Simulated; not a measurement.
# Ir6Fe10, r2SCAN: a self-consistent calculation at fixed positions

Program: an electronic-structure code (development build), plane waves with its own PAW datasets. The cell is a slab in vacuum. It was generated, and needn't be a real material.

## Input

Lengths are in Å, energies in eV and positions fractional. Keys for the starting density, mixing and convergence are left out.

```yaml
crystal:
  lattice:
    - [4.809621, 0.0, 0.0]
    - [2.327794, 6.596198, 0.0]
    - [0.0, 0.0, 13.69218]
  atoms:
    - { symbol: Ir, position: [0.981307, 0.992156, 0.289916] }
    - { symbol: Ir, position: [0.494164, 0.988498, 0.291362] }
    - { symbol: Fe, position: [0.709759, 0.500153, 0.047772] }
    - { symbol: Fe, position: [0.224391, 0.49124, 0.046203] }
    - { symbol: Fe, position: [0.856059, 0.837099, 0.436792] }
    - { symbol: Fe, position: [0.874749, 0.697847, 0.221336] }
    - { symbol: Fe, position: [0.64978, 0.121562, 0.143341] }
    - { symbol: Fe, position: [0.620905, 0.281919, 0.351918] }
    - { symbol: Fe, position: [0.094987, 0.27741, 0.216372] }
    - { symbol: Fe, position: [0.290247, 0.864389, 0.146921] }
    - { symbol: Fe, position: [0.41796, 0.67375, 0.356317] }
    - { symbol: Fe, position: [0.215695, 0.114922, 0.433707] }
    - { symbol: Ir, position: [0.473451, 0.496402, 0.195773] }
    - { symbol: Ir, position: [0.114403, 0.180544, 0.050389] }
    - { symbol: Ir, position: [0.996641, 0.491343, 0.377596] }
    - { symbol: Ir, position: [0.817959, 0.80255, 0.051331] }
kpoints:
  mp_grid: { grid: [4, 3, 1], shift: [0.0, 0.5, 0.0] }
magnetization:
  spin_polarized: false
scf:
  occupations: { method: methfessel_paxton, width: 0.0158 }
  lower_state_search: "off"
hamiltonian:
  pseudopotentials: { kind: paw }
  xc: r2scan
basis:
  ecutwfc: 500
```

## Result

- Free energy: -116524.7528 eV per cell, -7282.7971 eV per atom (its zero depends on the PAW datasets)
- Energy extrapolated to zero smearing: -116524.7528 eV per cell
- Valence electrons: 262
- k-points at the start of the run: 7
- Spin: not polarised

Electrons near each atom are the smooth valence density's integral over a sphere (radii in Å: Ir 1.40, Fe 1.40). The spheres may overlap, only waves up to 11 Å⁻¹ are summed, and the values aren't ionic charges.

| Atom | Electrons |
|---|---|
| Ir 1 | 16.63 |
| Ir 2 | 16.64 |
| Fe 3 | 16.05 |
| Fe 4 | 15.96 |
| Fe 5 | 15.50 |
| Fe 6 | 15.97 |
| Fe 7 | 15.87 |
| Fe 8 | 15.80 |
| Fe 9 | 15.95 |
| Fe 10 | 15.90 |
| Fe 11 | 15.66 |
| Fe 12 | 15.50 |
| Ir 13 | 16.14 |
| Ir 14 | 15.94 |
| Ir 15 | 15.87 |
| Ir 16 | 15.96 |

Long-wave Fourier components of the smooth valence density, as its integral over the cell times exp(-iG·r), in electrons:

| h k l | d, Å | Re | Im |
|---|---|---|---|
| 0 0 1 | 13.692 | 24.1 | -171 |
| 0 0 2 | 6.846 | -11.0 | -3.93 |
| 0 1 0 | 6.596 | 3.68 | 2.28 |
| 0 1 1 | 5.943 | -18.2 | -10.4 |
| 0 1 -1 | 5.943 | -20.0 | 5.35 |
| 0 1 2 | 4.750 | -13.7 | 6.82 |
| 0 1 -2 | 4.750 | -11.4 | -4.49 |
| 0 0 3 | 4.564 | 24.3 | -50.9 |
| 1 0 0 | 4.535 | 13.3 | 2.12 |
| 1 1 0 | 4.502 | -14.0 | -1.55 |
| 1 0 1 | 4.305 | 1.10 | 1.37 |
| 1 0 -1 | 4.305 | -1.75 | 1.54 |
| 1 1 1 | 4.276 | -0.32 | -0.75 |
| 1 1 -1 | 4.276 | 0.28 | -3.60 |

This state isn't known to be the ground state.
